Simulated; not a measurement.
# AuCrS2, PBEsol with spin-orbit coupling: a self-consistent calculation at fixed positions

Program: an electronic-structure code (development build), plane waves with its own PAW datasets. The cell is a known structure type with other elements put in, then strained and with its atoms displaced. It was generated, and needn't be a real material.

## Input

Lengths are in Å, energies in eV and positions fractional. Keys for the starting density, mixing and convergence are left out.

```yaml
crystal:
  lattice:
    - [1.749001, 3.037674, -0.003649]
    - [-1.757524, 3.042596, -0.005642]
    - [-1.750588, 1.004814, 7.192607]
  atoms:
    - { symbol: Au, position: [0.814318, 0.302938, 0.495937] }
    - { symbol: Cr, position: [0.313685, 0.268086, 0.025861], spin: 3, spin_axis: [0.49897, 0.86662, -0.00104] }
    - { symbol: S, position: [0.921358, 0.165178, 0.81252] }
    - { symbol: S, position: [0.736233, 0.52166, 0.201512] }
kpoints:
  mp_grid: { grid: [6, 6, 3], shift: [0.5, 0.0, 0.5] }
magnetization:
  noncollinear: true
  spin_orbit: true
scf:
  occupations: { method: fermi_dirac }
hamiltonian:
  pseudopotentials: { kind: paw_fr }
  xc: pbesol
basis:
  ecutwfc: 420
```

## Result

- Free energy: -18164.0544 eV per cell, -4541.0136 eV per atom (its zero depends on the PAW datasets)
- Energy extrapolated to zero smearing: -18164.0429 eV per cell
- Valence electrons: 45
- k-points at the start of the run: 108
- Spin: spinor wavefunctions
- Total spin moment of the cell: about (1.5, 2.6, -0.3) μB

Electrons near each atom are the smooth valence density's integral over a sphere (radii in Å: Au 1.40, Cr 1.40, S 1.32). The spheres may overlap, only waves up to 11 Å⁻¹ are summed, and the values aren't ionic charges. The spin moments are the program's own, under a smooth weight round each atom that overlaps its neighbours', so an atom can show some of a neighbour's spin and they needn't add up to the total.

| Atom | Electrons | Spin moment (x, y, z), μB |
|---|---|---|
| Au 1 | 18.03 | 0.00, 0.00, 0.00 |
| Cr 2 | 13.38 | 1.29, 2.22, -0.29 |
| S 3 | 5.42 | 0.01, 0.03, 0.00 |
| S 4 | 5.74 | 0.02, 0.04, -0.01 |

Long-wave Fourier components of the smooth valence density, as its integral over the cell times exp(-iG·r), in electrons:

| h k l | d, Å | Re | Im |
|---|---|---|---|
| 0 0 1 | 7.195 | -1.10 | -2.65 |
| 0 0 2 | 3.598 | 18.1 | -2.13 |
| 1 1 0 | 3.012 | 2.56 | -7.23 |
| 0 1 1 | 3.010 | 3.11 | 5.03 |
| 1 0 0 | 3.004 | 2.98 | 5.89 |
| 0 1 0 | 2.929 | -5.96 | -21.7 |
| 1 1 1 | 2.924 | -16.2 | 14.0 |
| 1 0 -1 | 2.921 | -7.39 | -20.2 |
| 1 1 -1 | 2.652 | -13.9 | 7.33 |
| 0 1 2 | 2.647 | -4.15 | -14.8 |
| 1 0 1 | 2.644 | -6.66 | -14.0 |
| 0 1 -1 | 2.489 | 2.06 | -2.09 |
| 1 0 -2 | 2.483 | 2.31 | -2.62 |
| 1 1 2 | 2.482 | 0.69 | 3.08 |

This state isn't known to be the ground state.
